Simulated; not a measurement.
# CoSb, r2SCAN: a self-consistent calculation at fixed positions

Program: an electronic-structure code (development build), plane waves with its own PAW datasets. The cell is a known structure type with other elements put in, at an estimated volume. It was generated, and needn't be a real material.

## Input

Lengths are in Å, energies in eV and positions fractional. Keys for the starting density, mixing and convergence are left out.

```yaml
crystal:
  lattice:
    - [0.0, 2.70803991, 2.70803991]
    - [2.70803991, 0.0, 2.70803991]
    - [2.70803991, 2.70803991, 0.0]
  atoms:
    - { symbol: Co, position: [0.0, 0.0, 0.0], spin: 4.0 }
    - { symbol: Sb, position: [0.5, 0.5, 0.5] }
kpoints:
  mp_grid: { grid: [6, 6, 6], shift: [0.0, 0.0, 0.0] }
magnetization:
  spin_polarized: true
scf:
  occupations: { method: fermi_dirac }
hamiltonian:
  pseudopotentials: { kind: paw }
  xc: r2scan
basis:
  ecutwfc: 500
```

## Result

- Free energy: -11629.8546 eV per cell, -5814.9273 eV per atom (its zero depends on the PAW datasets)
- Energy extrapolated to zero smearing: -11629.8303 eV per cell
- Valence electrons: 32
- k-points at the start of the run: 112 (the crystal's symmetry wasn't imposed)
- Spin: collinear
- Total spin moment of the cell: about 1.6 μB

Electrons near each atom are the smooth valence density's integral over a sphere (radii in Å: Co 1.39, Sb 1.40). The spheres may overlap, only waves up to 11 Å⁻¹ are summed, and the values aren't ionic charges. The spin moments are the program's own, from other spheres that don't overlap.

| Atom | Electrons | Spin moment, μB |
|---|---|---|
| Co 1 | 16.43 | 1.69 |
| Sb 2 | 13.22 | -0.07 |

Long-wave Fourier components of the smooth valence density, as the integral over the cell of the density times exp(-iG·r), in electrons:

| h k l | d, Å | Re | Im |
|---|---|---|---|
| 0 1 0 | 3.127 | 3.66 | 0.00 |
| 1 0 0 | 3.127 | 3.66 | 0.00 |
| 1 1 1 | 3.127 | 3.66 | 0.00 |
| 0 0 1 | 3.127 | 3.66 | 0.00 |
| 0 1 1 | 2.708 | 19.9 | 0.00 |
| 1 0 1 | 2.708 | 20.0 | 0.00 |
| 1 1 0 | 2.708 | 20.0 | 0.00 |
| 1 -1 0 | 1.915 | 14.8 | 0.00 |
| 0 1 -1 | 1.915 | 14.8 | 0.00 |
| 1 0 -1 | 1.915 | 14.8 | 0.00 |
| 1 1 2 | 1.915 | 14.8 | 0.00 |
| 1 2 1 | 1.915 | 14.8 | 0.00 |
| 2 1 1 | 1.915 | 14.8 | 0.00 |
| 0 2 1 | 1.633 | 3.34 | 0.00 |

This state isn't known to be the ground state.
